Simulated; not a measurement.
# Mo2S4K2, PBE with spin-orbit coupling: a self-consistent calculation at fixed positions

Program: an electronic-structure code (development build), plane waves with its own PAW datasets. The cell is a known structure type with other elements put in, at an estimated volume. It was generated, and needn't be a real material.

## Input

Lengths are in Å, energies in eV and positions fractional. Keys for the starting density, mixing and convergence are left out.

```yaml
crystal:
  lattice:
    - [1.710881, 2.963331, 0.0]
    - [-1.710881, 2.963331, 0.0]
    - [0.0, 0.0, 18.05296]
  atoms:
    - { symbol: Mo, position: [0.3333, 0.3334, 0.25], spin: 2, spin_axis: [0.0, 0.0, 1.0] }
    - { symbol: Mo, position: [0.6666, 0.6667, 0.75], spin: -2, spin_axis: [0.0, 0.0, 1.0] }
    - { symbol: S, position: [0.0, 0.0, 0.16] }
    - { symbol: S, position: [0.0, 0.0, 0.66] }
    - { symbol: S, position: [0.0, 0.0, 0.34] }
    - { symbol: S, position: [0.0, 0.0, 0.84] }
    - { symbol: K, position: [0.0, 0.0, 0.0] }
    - { symbol: K, position: [0.0, 0.0, 0.5] }
kpoints:
  mp_grid: { grid: [6, 6, 1], shift: [0.0, 0.0, 0.5] }
magnetization:
  noncollinear: true
  spin_orbit: true
scf:
  occupations: { method: fermi_dirac, width: 0.0159 }
hamiltonian:
  pseudopotentials: { kind: paw_fr }
  xc: pbe
basis:
  ecutwfc: 420
```

## Result

- Free energy: -16601.7788 eV per cell, -2075.2223 eV per atom (its zero depends on the PAW datasets)
- Energy extrapolated to zero smearing: -16601.7754 eV per cell
- Valence electrons: 70
- k-points at the start of the run: 21
- Spin: spinor wavefunctions
- Total spin moment of the cell: about (0.0, 0.0, 0.0) μB

Electrons near each atom are the smooth valence density's integral over a sphere (radii in Å: Mo 1.40, S 1.32, K 1.40). The spheres may overlap, only waves up to 11 Å⁻¹ are summed, and the values aren't ionic charges. The spin moments are the program's own, under a smooth weight round each atom that overlaps its neighbours', so an atom can show some of a neighbour's spin and they needn't add up to the total.

| Atom | Electrons | Spin moment (x, y, z), μB |
|---|---|---|
| Mo 1 | 12.43 | 0.00, 0.00, 0.11 |
| Mo 2 | 12.43 | 0.00, 0.00, -0.11 |
| S 3 | 5.34 | 0.00, 0.00, 0.01 |
| S 4 | 5.34 | 0.00, 0.00, -0.01 |
| S 5 | 5.34 | 0.00, 0.00, 0.01 |
| S 6 | 5.34 | 0.00, 0.00, -0.01 |
| K 7 | 7.92 | 0.00, 0.00, 0.00 |
| K 8 | 7.92 | 0.00, 0.00, 0.00 |

Long-wave Fourier components of the smooth valence density, as its integral over the cell times exp(-iG·r), in electrons:

| h k l | d, Å | Re | Im |
|---|---|---|---|
| 0 0 2 | 9.027 | -18.9 | 0.00 |
| 0 0 4 | 4.513 | 23.1 | 0.00 |
| 0 0 6 | 3.009 | 4.72 | 0.00 |
| 0 1 0 | 2.963 | 12.7 | 0.00 |
| 1 0 0 | 2.963 | 12.7 | 0.00 |
| 1 1 0 | 2.963 | 12.7 | 0.00 |
| 0 1 1 | 2.924 | -12.9 | 0.00 |
| 0 1 -1 | 2.924 | 12.9 | 0.00 |
| 1 0 1 | 2.924 | -12.9 | 0.00 |
| 1 0 -1 | 2.924 | 12.9 | 0.00 |
| 1 1 1 | 2.924 | 12.9 | 0.00 |
| 1 1 -1 | 2.924 | -12.9 | 0.00 |
| 0 1 2 | 2.816 | 12.7 | 0.00 |
| 0 1 -2 | 2.816 | 12.7 | 0.00 |

This state isn't known to be the ground state.
